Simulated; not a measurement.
# AgSmHgBSc3, r2SCAN: a self-consistent calculation at fixed positions

Program: an electronic-structure code (development build), plane waves with its own PAW datasets. The cell is a stack of two films. It was generated, and needn't be a real material.

## Input

Lengths are in Å, energies in eV and positions fractional. Keys for the starting density, mixing and convergence are left out.

```yaml
crystal:
  lattice:
    - [4.130616, 0.000625, 0.019797]
    - [0.000625, 4.129385, 0.010728]
    - [0.043648, 0.023652, 9.036837]
  atoms:
    - { symbol: Ag, position: [0.574319, 0.595283, 0.24966] }
    - { symbol: Sm, position: [0.045541, 0.096656, 0.082104] }
    - { symbol: Hg, position: [0.938056, 0.032725, 0.549018] }
    - { symbol: B, position: [0.442407, 0.514137, 0.832727] }
    - { symbol: Sc, position: [0.95231, 0.535952, 0.849781] }
    - { symbol: Sc, position: [0.454493, 0.00889, 0.834962] }
    - { symbol: Sc, position: [0.414911, 0.531364, 0.558568] }
kpoints:
  mp_grid: { grid: [4, 4, 2], shift: [0.5, 0.5, 0.0] }
magnetization:
  spin_polarized: false
scf:
  occupations: { method: fermi_dirac }
  lower_state_search: standard
hamiltonian:
  pseudopotentials: { kind: paw }
  xc: r2scan
basis:
  ecutwfc: 500
```

## Result

- Free energy: -36259.8767 eV per cell, -5179.9824 eV per atom (its zero depends on the PAW datasets)
- Energy extrapolated to zero smearing: -36259.7230 eV per cell
- Valence electrons: 91
- k-points at the start of the run: 16
- Spin: not polarised

Electrons near each atom are the smooth valence density's integral over a sphere (radii in Å: Ag 1.40, Sm 1.40, Hg 1.40, B 1.15, Sc 1.40). The spheres may overlap, only waves up to 11 Å⁻¹ are summed, and the values aren't ionic charges.

| Atom | Electrons |
|---|---|
| Ag 1 | 18.01 |
| Sm 2 | 13.79 |
| Hg 3 | 18.68 |
| B 4 | 3.26 |
| Sc 5 | 10.14 |
| Sc 6 | 10.14 |
| Sc 7 | 9.43 |

Long-wave Fourier components of the smooth valence density, as its integral over the cell times exp(-iG·r), in electrons:

| h k l | d, Å | Re | Im |
|---|---|---|---|
| 0 0 1 | 9.036 | -2.09 | 3.58 |
| 0 0 2 | 4.518 | 1.65 | -7.56 |
| 1 0 0 | 4.130 | 2.59 | 4.85 |
| 0 1 0 | 4.129 | 1.99 | 2.12 |
| 1 0 1 | 3.770 | 6.76 | 3.35 |
| 0 1 1 | 3.763 | 3.51 | 5.50 |
| 0 1 -1 | 3.748 | -5.48 | -11.1 |
| 1 0 -1 | 3.743 | -4.17 | -12.3 |
| 1 0 2 | 3.063 | 22.0 | -16.0 |
| 0 1 2 | 3.056 | 13.6 | -22.1 |
| 0 1 -2 | 3.040 | 25.6 | -0.63 |
| 1 0 -2 | 3.034 | 24.3 | 6.14 |
| 0 0 3 | 3.012 | -24.3 | 21.8 |
| 1 1 0 | 2.921 | 18.3 | -14.7 |

This state isn't known to be the ground state.
